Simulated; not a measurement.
# TaS2, a composed functional: a self-consistent calculation at fixed positions

Program: an electronic-structure code (development build), plane waves with its own PAW datasets. The cell is a slab in vacuum. It was generated, and needn't be a real material.

## Input

Lengths are in Å, energies in eV and positions fractional. Keys for the starting density, mixing and convergence are left out.

```yaml
crystal:
  lattice:
    - [11.886249, 0.0, 0.0]
    - [0.225094, 3.291178, 0.0]
    - [0.0, 0.0, 18.19285305]
  atoms:
    - { symbol: Ta, position: [0.995809, 0.86542, 0.46721644] }
    - { symbol: S, position: [0.844773, 0.428028, 0.5092932] }
    - { symbol: S, position: [0.125817, 0.316183, 0.53278356] }
kpoints:
  mp_grid: { grid: [2, 6, 1], shift: [0.0, 0.0, 0.0] }
magnetization:
  spin_polarized: false
scf:
  occupations: { method: fermi_dirac }
  lower_state_search: "off"
hamiltonian:
  pseudopotentials: { kind: paw }
  xc: { exchange: { rpbe: 0.73, b88: 0.27 }, correlation: pbe }
efield:
  axis: 3
  dipole_correction: true
basis:
  ecutwfc: 420
```

## Result

- Free energy: -11761.9705 eV per cell, -3920.6568 eV per atom (its zero depends on the PAW datasets)
- Energy extrapolated to zero smearing: -11761.9097 eV per cell
- Valence electrons: 25
- k-points at the start of the run: 8
- Spin: not polarised

Electrons near each atom are the smooth valence density's integral over a sphere (radii in Å: Ta 1.40, S 1.32). The spheres may overlap, only waves up to 11 Å⁻¹ are summed, and the values aren't ionic charges.

| Atom | Electrons |
|---|---|
| Ta 1 | 10.86 |
| S 2 | 5.19 |
| S 3 | 5.19 |

Long-wave Fourier components of the smooth valence density, as its integral over the cell times exp(-iG·r), in electrons:

| h k l | d, Å | Re | Im |
|---|---|---|---|
| 0 0 1 | 18.193 | -24.0 | -0.98 |
| 1 0 0 | 11.858 | 19.4 | 1.01 |
| 1 0 1 | 9.934 | -18.0 | -2.44 |
| 1 0 -1 | 9.934 | -19.3 | 0.34 |
| 0 0 2 | 9.096 | 21.4 | 1.79 |
| 1 0 2 | 7.218 | 15.4 | 3.72 |
| 1 0 -2 | 7.218 | 17.7 | -1.40 |
| 0 0 3 | 6.064 | -17.6 | -2.39 |
| 2 0 0 | 5.929 | 8.54 | 0.23 |
| 2 0 1 | 5.637 | -7.35 | -2.43 |
| 2 0 -1 | 5.637 | -9.01 | 1.82 |
| 1 0 3 | 5.399 | -12.1 | -4.69 |
| 1 0 -3 | 5.399 | -15.0 | 2.11 |
| 2 0 2 | 4.967 | 5.69 | 4.44 |

This state isn't known to be the ground state.
